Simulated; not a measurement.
# In3Rh3La3, r2SCAN +U: a self-consistent calculation at fixed positions

Program: an electronic-structure code (development build), plane waves with its own PAW datasets. The cell is a known structure type with other elements put in, at an estimated volume. It was generated, and needn't be a real material.

## Input

Lengths are in Å, energies in eV and positions fractional. Keys for the starting density, mixing and convergence are left out.

```yaml
crystal:
  lattice:
    - [7.593752, 0.0, 0.0]
    - [-3.796876, 6.576383, 0.0]
    - [0.0, 0.0, 3.945295]
  atoms:
    - { symbol: In, position: [0.245, 0.0, 0.0] }
    - { symbol: In, position: [0.755, 0.755, 0.0] }
    - { symbol: In, position: [0.0, 0.245, 0.0] }
    - { symbol: Rh, position: [0.0, 0.0, 0.5] }
    - { symbol: Rh, position: [0.3333, 0.6667, 0.0] }
    - { symbol: Rh, position: [0.6667, 0.3333, 0.0] }
    - { symbol: La, position: [0.585, 0.0, 0.5] }
    - { symbol: La, position: [0.415, 0.415, 0.5] }
    - { symbol: La, position: [0.0, 0.585, 0.5] }
kpoints:
  mp_grid: { grid: [3, 3, 5], shift: [0.0, 0.0, 0.5] }
magnetization:
  spin_polarized: false
scf:
  occupations: { method: fermi_dirac, width: 0.0154 }
  lower_state_search: "off"
hamiltonian:
  pseudopotentials: { kind: paw }
  xc: r2scan
  hubbard:
    projectors: all-electron-ortho-atomic
    sites: [{ species: La, l: f, u_eff: 6.05 }]
basis:
  ecutwfc: 500
```

## Result

- Free energy: -54881.0097 eV per cell, -6097.8900 eV per atom (its zero depends on the PAW datasets)
- Energy extrapolated to zero smearing: -54881.0050 eV per cell
- Valence electrons: 123
- k-points at the start of the run: 12
- Spin: not polarised

Electrons near each atom are the smooth valence density's integral over a sphere (radii in Å: In 1.40, Rh 1.40, La 1.40). The spheres may overlap, only waves up to 11 Å⁻¹ are summed, and the values aren't ionic charges.

| Atom | Electrons |
|---|---|
| In 1 | 11.66 |
| In 2 | 11.66 |
| In 3 | 11.66 |
| Rh 4 | 16.45 |
| Rh 5 | 16.37 |
| Rh 6 | 16.37 |
| La 7 | 8.28 |
| La 8 | 8.28 |
| La 9 | 8.28 |

Eigenvalues of the Hubbard occupation matrices (for one spin):

- La 7 4f: 0.00 0.01 0.01 0.01 0.01 0.01 0.01
- La 8 4f: 0.00 0.01 0.01 0.01 0.01 0.01 0.01
- La 9 4f: 0.00 0.01 0.01 0.01 0.01 0.01 0.01

Long-wave Fourier components of the smooth valence density, as its integral over the cell times exp(-iG·r), in electrons:

| h k l | d, Å | Re | Im |
|---|---|---|---|
| 1 0 0 | 6.576 | 5.89 | 0.00 |
| 0 1 0 | 6.576 | 5.89 | 0.00 |
| 1 -1 0 | 6.576 | 5.87 | 0.00 |
| 0 0 1 | 3.945 | 23.3 | 0.00 |
| 1 1 0 | 3.797 | 22.8 | -6.96 |
| 1 -2 0 | 3.797 | 22.8 | -6.96 |
| 2 -1 0 | 3.797 | 22.8 | 6.96 |
| 0 1 1 | 3.383 | -11.4 | 0.00 |
| 0 1 -1 | 3.383 | -11.4 | 0.00 |
| 1 0 1 | 3.383 | -11.4 | 0.00 |
| 1 0 -1 | 3.383 | -11.4 | 0.00 |
| 1 -1 1 | 3.383 | -11.4 | 0.00 |
| 1 -1 -1 | 3.383 | -11.4 | 0.00 |
| 2 0 0 | 3.288 | 0.86 | 0.00 |

This state isn't known to be the ground state.
